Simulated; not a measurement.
# Cs4Si2As4, PBE: a self-consistent calculation at fixed positions

Program: an electronic-structure code (development build), plane waves with its own PAW datasets. The cell is strained, with displaced atoms. It was generated, and needn't be a real material.

## Input

Lengths are in Å, energies in eV and positions fractional. Keys for the starting density, mixing and convergence are left out.

```yaml
crystal:
  lattice:
    - [0.008577, -0.014332, 6.404762]
    - [7.144837, -3.788192, 3.220467]
    - [7.127739, 3.771957, -3.201196]
  atoms:
    - { symbol: Cs, position: [0.32425, 0.013592, 0.687719] }
    - { symbol: Cs, position: [0.631223, 0.984653, 0.298033] }
    - { symbol: Cs, position: [0.139304, 0.699172, 0.008304] }
    - { symbol: Cs, position: [0.836735, 0.31333, 0.960805] }
    - { symbol: Si, position: [0.279043, 0.460015, 0.527515] }
    - { symbol: Si, position: [0.750724, 0.511849, 0.496679] }
    - { symbol: As, position: [0.311809, 0.772495, 0.390219] }
    - { symbol: As, position: [0.647166, 0.262959, 0.577951] }
    - { symbol: As, position: [0.141682, 0.432612, 0.7521] }
    - { symbol: As, position: [0.840217, 0.566632, 0.237034] }
kpoints:
  mp_grid: { grid: [4, 3, 3], shift: [0.0, 0.0, 0.5] }
magnetization:
  spin_polarized: false
scf:
  occupations: { method: fermi_dirac, width: 0.0205 }
  lower_state_search: "off"
hamiltonian:
  pseudopotentials: { kind: paw }
  xc: pbe
basis:
  ecutwfc: 420
```

## Result

- Free energy: -43382.7219 eV per cell, -4338.2722 eV per atom (its zero depends on the PAW datasets)
- Energy extrapolated to zero smearing: -43382.7219 eV per cell
- Valence electrons: 104
- k-points at the start of the run: 19
- Spin: not polarised

Electrons near each atom are the smooth valence density's integral over a sphere (radii in Å: Cs 1.40, Si 1.40, As 1.40). The spheres may overlap, only waves up to 11 Å⁻¹ are summed, and the values aren't ionic charges.

| Atom | Electrons |
|---|---|
| Cs 1 | 6.70 |
| Cs 2 | 6.70 |
| Cs 3 | 6.70 |
| Cs 4 | 6.72 |
| Si 5 | 3.60 |
| Si 6 | 3.50 |
| As 7 | 14.07 |
| As 8 | 14.38 |
| As 9 | 14.24 |
| As 10 | 14.08 |

Long-wave Fourier components of the smooth valence density, as its integral over the cell times exp(-iG·r), in electrons:

| h k l | d, Å | Re | Im |
|---|---|---|---|
| 0 1 1 | 7.136 | 24.8 | -0.09 |
| 0 1 0 | 6.677 | -21.4 | -0.38 |
| 0 0 1 | 6.665 | -18.7 | -0.73 |
| 1 1 0 | 5.849 | -1.64 | -1.96 |
| 1 0 -1 | 5.838 | 4.55 | -0.65 |
| 1 1 -1 | 4.894 | 1.08 | 0.36 |
| 1 0 0 | 4.872 | 2.14 | -1.16 |
| 1 2 0 | 4.043 | 21.8 | -0.67 |
| 1 0 -2 | 4.029 | -22.5 | 1.41 |
| 0 2 1 | 4.029 | -9.51 | -3.77 |
| 1 1 1 | 4.025 | -21.7 | -1.45 |
| 1 -1 -1 | 4.023 | 19.1 | 1.41 |
| 0 1 2 | 4.020 | -11.0 | -0.89 |
| 1 2 1 | 3.824 | 2.94 | 1.20 |

This state isn't known to be the ground state.
